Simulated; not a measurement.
# ReAg2Cl6, BLYP: a self-consistent calculation at fixed positions

Program: an electronic-structure code (development build), plane waves with its own PAW datasets. The cell matches entry 4508861 of the Crystallography Open Database, at 0.989 times its volume per atom.

## Input

Lengths are in Å, energies in eV and positions fractional. Keys for the starting density, mixing and convergence are left out.

```yaml
crystal:
  lattice:
    - [3.27452848, 1.89055163, 5.55643142]
    - [-3.27452848, 1.89055163, 5.55643142]
    - [0.0, -3.78110326, 5.55643142]
  atoms:
    - { symbol: Re, position: [0.5, 0.5001, 0.5] }
    - { symbol: Ag, position: [0.7657, 0.7656, 0.7657] }
    - { symbol: Ag, position: [0.2343, 0.2344, 0.2343] }
    - { symbol: Cl, position: [0.37217, 0.15257, 0.73167] }
    - { symbol: Cl, position: [0.73167, 0.37217, 0.15257] }
    - { symbol: Cl, position: [0.15257, 0.73167, 0.37217] }
    - { symbol: Cl, position: [0.62783, 0.84743, 0.26833] }
    - { symbol: Cl, position: [0.26833, 0.62783, 0.84743] }
    - { symbol: Cl, position: [0.84743, 0.26833, 0.62783] }
kpoints:
  mp_grid: { grid: [4, 4, 4], shift: [0.0, 0.0, 0.0] }
magnetization:
  spin_polarized: false
scf:
  occupations: { method: fermi_dirac }
  lower_state_search: "off"
hamiltonian:
  pseudopotentials: { kind: paw }
  xc: blyp
basis:
  ecutwfc: 420
```

## Result

- Free energy: -32616.1909 eV per cell, -3624.0212 eV per atom (its zero depends on the PAW datasets)
- Energy extrapolated to zero smearing: -32616.0531 eV per cell
- Valence electrons: 95
- k-points at the start of the run: 36
- Spin: not polarised

Electrons near each atom are the smooth valence density's integral over a sphere (radii in Å: Re 1.40, Ag 1.40, Cl 1.28). The spheres may overlap, only waves up to 11 Å⁻¹ are summed, and the values aren't ionic charges.

| Atom | Electrons |
|---|---|
| Re 1 | 13.71 |
| Ag 2 | 17.89 |
| Ag 3 | 17.89 |
| Cl 4 | 6.27 |
| Cl 5 | 6.27 |
| Cl 6 | 6.27 |
| Cl 7 | 6.27 |
| Cl 8 | 6.27 |
| Cl 9 | 6.27 |

Long-wave Fourier components of the smooth valence density, as its integral over the cell times exp(-iG·r), in electrons:

| h k l | d, Å | Re | Im |
|---|---|---|---|
| 1 1 1 | 5.556 | -23.2 | 0.01 |
| 0 0 1 | 5.369 | -11.4 | 0.00 |
| 0 1 0 | 5.369 | -11.4 | 0.01 |
| 1 0 0 | 5.369 | -11.4 | 0.00 |
| 1 1 0 | 4.689 | -13.9 | -0.01 |
| 0 1 1 | 4.689 | -13.9 | -0.01 |
| 1 0 1 | 4.689 | -13.8 | 0.00 |
| 1 1 2 | 3.358 | 29.8 | -0.01 |
| 1 2 1 | 3.358 | 29.8 | -0.01 |
| 2 1 1 | 3.358 | 29.8 | -0.01 |
| 0 1 -1 | 3.275 | 25.3 | -0.01 |
| 1 0 -1 | 3.275 | 25.3 | 0.00 |
| 1 -1 0 | 3.275 | 25.3 | 0.01 |
| 2 2 1 | 2.874 | 5.07 | 0.01 |

This state isn't known to be the ground state.
